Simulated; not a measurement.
# Pr4Co4Si2C2, r2SCAN: a self-consistent calculation at fixed positions

Program: an electronic-structure code (development build), plane waves with its own PAW datasets. The cell is a slab in vacuum. It was generated, and needn't be a real material.

## Input

Lengths are in Å, energies in eV and positions fractional. Keys for the starting density, mixing and convergence are left out.

```yaml
crystal:
  lattice:
    - [5.784159, 0.0, 0.0]
    - [-1.305498, 3.724153, 0.0]
    - [0.0, 0.0, 18.735375]
  atoms:
    - { symbol: Pr, position: [0.936637, 0.085008, 0.252617] }
    - { symbol: Pr, position: [0.559807, 0.381454, 0.517944] }
    - { symbol: Pr, position: [0.511235, 0.38832, 0.150859] }
    - { symbol: Pr, position: [0.07661, 0.659539, 0.420024] }
    - { symbol: Co, position: [0.808017, 0.499336, 0.019824] }
    - { symbol: Co, position: [0.417909, 0.775898, 0.283476] }
    - { symbol: Co, position: [0.022831, 0.589908, 0.119629] }
    - { symbol: Co, position: [0.656829, 0.948085, 0.384193] }
    - { symbol: Si, position: [0.934552, 0.067357, 0.068992] }
    - { symbol: Si, position: [0.525838, 0.348043, 0.33522] }
    - { symbol: C, position: [0.191503, 0.715533, 0.197235] }
    - { symbol: C, position: [0.833467, 0.034403, 0.468642] }
kpoints:
  mp_grid: { grid: [4, 5, 1], shift: [0.5, 0.5, 0.0] }
magnetization:
  spin_polarized: false
scf:
  occupations: { method: fermi_dirac }
  lower_state_search: "off"
hamiltonian:
  pseudopotentials: { kind: paw }
  xc: r2scan
basis:
  ecutwfc: 500
```

## Result

- Free energy: -50095.2380 eV per cell, -4174.6032 eV per atom (its zero depends on the PAW datasets)
- Energy extrapolated to zero smearing: -50094.4959 eV per cell
- Valence electrons: 136
- k-points at the start of the run: 10
- Spin: not polarised

Electrons near each atom are the smooth valence density's integral over a sphere (radii in Å: Pr 1.40, Co 1.39, Si 1.40, C 1.06). The spheres may overlap, only waves up to 11 Å⁻¹ are summed, and the values aren't ionic charges.

| Atom | Electrons |
|---|---|
| Pr 1 | 10.42 |
| Pr 2 | 10.42 |
| Pr 3 | 10.37 |
| Pr 4 | 10.44 |
| Co 5 | 16.66 |
| Co 6 | 17.11 |
| Co 7 | 17.61 |
| Co 8 | 17.35 |
| Si 9 | 3.64 |
| Si 10 | 3.73 |
| C 11 | 3.85 |
| C 12 | 3.70 |

Long-wave Fourier components of the smooth valence density, as its integral over the cell times exp(-iG·r), in electrons:

| h k l | d, Å | Re | Im |
|---|---|---|---|
| 0 0 1 | 18.735 | -4.59 | -78.4 |
| 0 0 2 | 9.368 | 7.37 | -1.19 |
| 0 0 3 | 6.245 | 0.97 | -21.0 |
| 1 0 0 | 5.458 | 0.68 | 22.3 |
| 1 0 1 | 5.241 | 25.1 | 3.40 |
| 1 0 -1 | 5.241 | 21.9 | 0.56 |
| 1 0 2 | 4.716 | 5.30 | 7.75 |
| 1 0 -2 | 4.716 | 17.2 | 41.0 |
| 0 0 4 | 4.684 | 1.40 | -6.89 |
| 1 0 3 | 4.110 | 9.96 | -4.14 |
| 1 0 -3 | 4.110 | -20.9 | 32.3 |
| 0 0 5 | 3.747 | -1.32 | -2.88 |
| 0 1 0 | 3.724 | -15.7 | 18.6 |
| 1 -1 0 | 3.698 | -23.7 | -1.28 |

This state isn't known to be the ground state.
